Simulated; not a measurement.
# HSnGaCa, revPBE: a self-consistent calculation at fixed positions

Program: an electronic-structure code (development build), plane waves with its own PAW datasets. The cell matches entry 4124019 of the Crystallography Open Database, at 1.036 times its volume per atom.

## Input

Lengths are in Å, energies in eV and positions fractional. Keys for the starting density, mixing and convergence are left out.

```yaml
crystal:
  lattice:
    - [2.218701, 3.842898, 0.0]
    - [-2.218701, 3.842898, 0.0]
    - [0.0, 0.0, 5.027038]
  atoms:
    - { symbol: H, position: [0.6667, 0.6666, 0.964] }
    - { symbol: Sn, position: [0.3333, 0.3334, 0.4465] }
    - { symbol: Ga, position: [0.6667, 0.6666, 0.6164] }
    - { symbol: Ca, position: [0.0, 0.0, 0.0] }
kpoints:
  mp_grid: { grid: [5, 5, 4], shift: [0.0, 0.0, 0.5] }
magnetization:
  spin_polarized: false
scf:
  occupations: { method: fermi_dirac }
  lower_state_search: "off"
hamiltonian:
  pseudopotentials: { kind: paw }
  xc: revpbe
basis:
  ecutwfc: 420
```

## Result

- Free energy: -11654.5908 eV per cell, -2913.6477 eV per atom (its zero depends on the PAW datasets)
- Energy extrapolated to zero smearing: -11654.5870 eV per cell
- Valence electrons: 38
- k-points at the start of the run: 30
- Spin: not polarised

Electrons near each atom are the smooth valence density's integral over a sphere (radii in Å: H 0.66, Sn 1.40, Ga 1.40, Ca 1.40). The spheres may overlap, only waves up to 11 Å⁻¹ are summed, and the values aren't ionic charges.

| Atom | Electrons |
|---|---|
| H 1 | 0.65 |
| Sn 2 | 12.35 |
| Ga 3 | 12.12 |
| Ca 4 | 8.36 |

Long-wave Fourier components of the smooth valence density, as its integral over the cell times exp(-iG·r), in electrons:

| h k l | d, Å | Re | Im |
|---|---|---|---|
| 0 0 1 | 5.027 | -10.4 | 3.95 |
| 0 1 0 | 3.843 | -3.86 | 1.01 |
| 1 1 0 | 3.843 | -3.85 | -1.01 |
| 1 0 0 | 3.843 | -3.85 | 1.01 |
| 0 1 1 | 3.053 | 4.78 | -0.29 |
| 0 1 -1 | 3.053 | 20.4 | 3.20 |
| 1 1 1 | 3.053 | 20.4 | -3.20 |
| 1 1 -1 | 3.053 | 4.77 | 0.29 |
| 1 0 1 | 3.053 | 4.77 | -0.29 |
| 1 0 -1 | 3.053 | 20.4 | 3.20 |
| 0 0 2 | 2.514 | 11.6 | -3.63 |
| 1 2 0 | 2.219 | 18.0 | 0.00 |
| 1 -1 0 | 2.219 | 18.0 | 0.00 |
| 2 1 0 | 2.219 | 18.0 | 0.00 |

This state isn't known to be the ground state.
